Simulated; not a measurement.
# Ba2BiYO6, r2SCAN: a self-consistent calculation at fixed positions

Program: an electronic-structure code (development build), plane waves with its own PAW datasets. The cell matches entry 2002487 of the Crystallography Open Database, at 1.047 times its volume per atom.

## Input

Lengths are in Å, energies in eV and positions fractional. Keys for the starting density, mixing and convergence are left out.

```yaml
crystal:
  lattice:
    - [0.0, 4.350643, 4.350643]
    - [4.350643, 0.0, 4.350643]
    - [4.350643, 4.350643, 0.0]
  atoms:
    - { symbol: Ba, position: [0.25, 0.25, 0.25] }
    - { symbol: Ba, position: [0.75, 0.75, 0.75] }
    - { symbol: Bi, position: [0.0, 0.0, 0.0] }
    - { symbol: "Y", position: [0.5, 0.5, 0.5] }
    - { symbol: O, position: [0.754, 0.246, 0.246] }
    - { symbol: O, position: [0.246, 0.754, 0.246] }
    - { symbol: O, position: [0.246, 0.754, 0.754] }
    - { symbol: O, position: [0.754, 0.246, 0.754] }
    - { symbol: O, position: [0.246, 0.246, 0.754] }
    - { symbol: O, position: [0.754, 0.754, 0.246] }
kpoints:
  mp_grid: { grid: [4, 4, 4], shift: [0.0, 0.0, 0.0] }
magnetization:
  spin_polarized: false
scf:
  occupations: { method: tetrahedron }
  lower_state_search: "off"
hamiltonian:
  pseudopotentials: { kind: paw }
  xc: r2scan
basis:
  ecutwfc: 500
```

## Result

- Free energy: -31622.1496 eV per cell, -3162.2150 eV per atom (its zero depends on the PAW datasets)
- Valence electrons: 82
- k-points at the start of the run: 8
- Spin: not polarised

Electrons near each atom are the smooth valence density's integral over a sphere (radii in Å: Ba 1.40, Bi 1.40, Y 1.40, O 0.95). The spheres may overlap, only waves up to 11 Å⁻¹ are summed, and the values aren't ionic charges.

| Atom | Electrons |
|---|---|
| Ba 1 | 7.30 |
| Ba 2 | 7.30 |
| Bi 3 | 12.98 |
| Y 4 | 9.15 |
| O 5 | 5.68 |
| O 6 | 5.68 |
| O 7 | 5.68 |
| O 8 | 5.68 |
| O 9 | 5.68 |
| O 10 | 5.68 |

Long-wave Fourier components of the smooth valence density, as its integral over the cell times exp(-iG·r), in electrons:

| h k l | d, Å | Re | Im |
|---|---|---|---|
| 0 0 1 | 5.024 | 4.17 | 0.00 |
| 0 1 0 | 5.024 | 4.17 | 0.00 |
| 1 0 0 | 5.024 | 4.17 | 0.00 |
| 1 1 1 | 5.024 | 4.17 | 0.00 |
| 0 1 1 | 4.351 | 17.2 | 0.00 |
| 1 0 1 | 4.351 | 17.2 | 0.00 |
| 1 1 0 | 4.351 | 17.2 | 0.00 |
| 0 1 -1 | 3.076 | 11.2 | 0.00 |
| 1 0 -1 | 3.076 | 11.2 | 0.00 |
| 1 1 2 | 3.076 | 11.2 | 0.00 |
| 1 -1 0 | 3.076 | 11.2 | 0.00 |
| 1 2 1 | 3.076 | 11.2 | 0.00 |
| 2 1 1 | 3.076 | 11.2 | 0.00 |
| 0 1 2 | 2.623 | 2.02 | 0.00 |

This state isn't known to be the ground state.
